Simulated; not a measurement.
# Ru2Se2B2, LDA: a self-consistent calculation at fixed positions

Program: an electronic-structure code (development build), plane waves with its own PAW datasets. The cell is a known structure type with other elements put in, at an estimated volume. It was generated, and needn't be a real material.

## Input

Lengths are in Å, energies in eV and positions fractional. Keys for the starting density, mixing and convergence are left out.

```yaml
crystal:
  lattice:
    - [3.861776, 0.0, 0.0]
    - [0.0, 3.861776, 0.0]
    - [0.0, 0.0, 6.33803]
  atoms:
    - { symbol: Ru, position: [0.75, 0.25, 0.0] }
    - { symbol: Ru, position: [0.25, 0.75, 0.0] }
    - { symbol: Se, position: [0.25, 0.25, 0.676] }
    - { symbol: Se, position: [0.75, 0.75, 0.324] }
    - { symbol: B, position: [0.25, 0.25, 0.173] }
    - { symbol: B, position: [0.75, 0.75, 0.827] }
kpoints:
  mp_grid: { grid: [5, 5, 3], shift: [0.0, 0.0, 0.0] }
magnetization:
  spin_polarized: false
scf:
  occupations: { method: fermi_dirac }
  lower_state_search: "off"
hamiltonian:
  pseudopotentials: { kind: paw }
  xc: lda
basis:
  ecutwfc: 420
```

## Result

- Free energy: -22579.1179 eV per cell, -3763.1863 eV per atom (its zero depends on the PAW datasets)
- Energy extrapolated to zero smearing: -22579.0389 eV per cell
- Valence electrons: 70
- k-points at the start of the run: 12
- Spin: not polarised

Electrons near each atom are the smooth valence density's integral over a sphere (radii in Å: Ru 1.40, Se 1.40, B 1.15). The spheres may overlap, only waves up to 11 Å⁻¹ are summed, and the values aren't ionic charges.

| Atom | Electrons |
|---|---|
| Ru 1 | 15.45 |
| Ru 2 | 15.45 |
| Se 3 | 14.75 |
| Se 4 | 14.75 |
| B 5 | 2.68 |
| B 6 | 2.68 |

Long-wave Fourier components of the smooth valence density, as its integral over the cell times exp(-iG·r), in electrons:

| h k l | d, Å | Re | Im |
|---|---|---|---|
| 0 0 1 | 6.338 | 17.6 | 0.00 |
| 0 1 1 | 3.298 | 17.9 | 0.00 |
| 0 1 -1 | 3.298 | -17.9 | 0.00 |
| 1 0 1 | 3.298 | 17.9 | 0.00 |
| 1 0 -1 | 3.298 | -17.9 | 0.00 |
| 0 0 2 | 3.169 | 5.35 | 0.00 |
| 1 1 0 | 2.731 | -4.73 | 0.00 |
| 1 -1 0 | 2.731 | 4.73 | 0.00 |
| 1 1 1 | 2.508 | 23.5 | 0.00 |
| 1 1 -1 | 2.508 | 23.5 | 0.00 |
| 1 -1 1 | 2.508 | -23.5 | 0.00 |
| 1 -1 -1 | 2.508 | -23.5 | 0.00 |
| 0 1 2 | 2.450 | -16.6 | 0.00 |
| 0 1 -2 | 2.450 | 16.6 | 0.00 |

This state isn't known to be the ground state.
